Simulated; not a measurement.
# Ag2Fe2O4, revPBE with spin-orbit coupling: a self-consistent calculation at fixed positions

Program: an electronic-structure code (development build), plane waves with its own PAW datasets. The cell is a known structure type with other elements put in, at an estimated volume. It was generated, and needn't be a real material.

## Input

Lengths are in Å, energies in eV and positions fractional. Keys for the starting density, mixing and convergence are left out.

```yaml
crystal:
  lattice:
    - [6.36640519, 0.0, 0.0]
    - [0.0, 1.6719713, -2.76858487]
    - [-4.72331678, -6.2563821, 0.0]
  atoms:
    - { symbol: Ag, position: [0.0, 0.0, 0.0] }
    - { symbol: Ag, position: [0.5, 0.0, 0.5] }
    - { symbol: Fe, position: [0.0, 0.5, 0.5], spin: 4, spin_axis: [-0.60253, -0.7981, 0.0] }
    - { symbol: Fe, position: [0.5, 0.5, 0.0], spin: -4, spin_axis: [-0.60253, -0.7981, 0.0] }
    - { symbol: O, position: [0.2222, 0.8889, 0.8889] }
    - { symbol: O, position: [0.7222, 0.8889, 0.3889] }
    - { symbol: O, position: [0.2778, 0.1111, 0.6111] }
    - { symbol: O, position: [0.7778, 0.1111, 0.1111] }
kpoints:
  mp_grid: { grid: [4, 6, 4], shift: [0.0, 0.5, 0.5] }
magnetization:
  noncollinear: true
  spin_orbit: true
scf:
  occupations: { method: fermi_dirac, width: 0.0894 }
hamiltonian:
  pseudopotentials: { kind: paw_fr }
  xc: revpbe
basis:
  ecutwfc: 420
```

## Result

- Free energy: -26436.4930 eV per cell, -3304.5616 eV per atom (its zero depends on the PAW datasets)
- Energy extrapolated to zero smearing: -26436.4721 eV per cell
- Valence electrons: 94
- k-points at the start of the run: 48
- Spin: spinor wavefunctions
- Total spin moment of the cell: about (0.0, 0.0, 0.0) μB

Electrons near each atom are the smooth valence density's integral over a sphere (radii in Å: Ag 1.40, Fe 1.40, O 0.95). The spheres may overlap, only waves up to 11 Å⁻¹ are summed, and the values aren't ionic charges. The spin moments are the program's own, under a smooth weight round each atom that overlaps its neighbours', so an atom can show some of a neighbour's spin and they needn't add up to the total.

| Atom | Electrons | Spin moment (x, y, z), μB |
|---|---|---|
| Ag 1 | 18.15 | 0.01, 0.00, 0.00 |
| Ag 2 | 18.15 | -0.01, 0.00, 0.00 |
| Fe 3 | 15.27 | -3.68, -0.62, -0.29 |
| Fe 4 | 15.27 | 3.68, 0.62, 0.29 |
| O 5 | 5.64 | 0.16, 0.03, 0.01 |
| O 6 | 5.64 | -0.16, -0.03, -0.01 |
| O 7 | 5.64 | -0.16, -0.03, -0.01 |
| O 8 | 5.64 | 0.16, 0.03, 0.01 |

Long-wave Fourier components of the smooth valence density, as its integral over the cell times exp(-iG·r), in electrons:

| h k l | d, Å | Re | Im |
|---|---|---|---|
| 1 0 -1 | 6.086 | -6.01 | 0.00 |
| 2 0 -2 | 3.043 | 39.2 | 0.00 |
| 0 1 0 | 2.769 | 15.2 | 0.00 |
| 1 0 1 | 2.769 | 15.2 | 0.00 |
| 0 1 -2 | 2.769 | 15.2 | 0.00 |
| 1 1 -1 | 2.678 | 46.8 | 0.00 |
| 0 0 2 | 2.678 | 46.8 | 0.00 |
| 1 -1 1 | 2.678 | 46.8 | 0.00 |
| 1 -1 -1 | 2.387 | 26.2 | 0.00 |
| 2 0 0 | 2.387 | 26.2 | 0.00 |
| 1 1 -3 | 2.387 | 26.2 | 0.00 |
| 2 1 -2 | 2.223 | -12.1 | 0.00 |
| 2 -1 0 | 2.223 | -12.1 | 0.00 |
| 1 0 -3 | 2.223 | -12.0 | 0.00 |

This state isn't known to be the ground state.
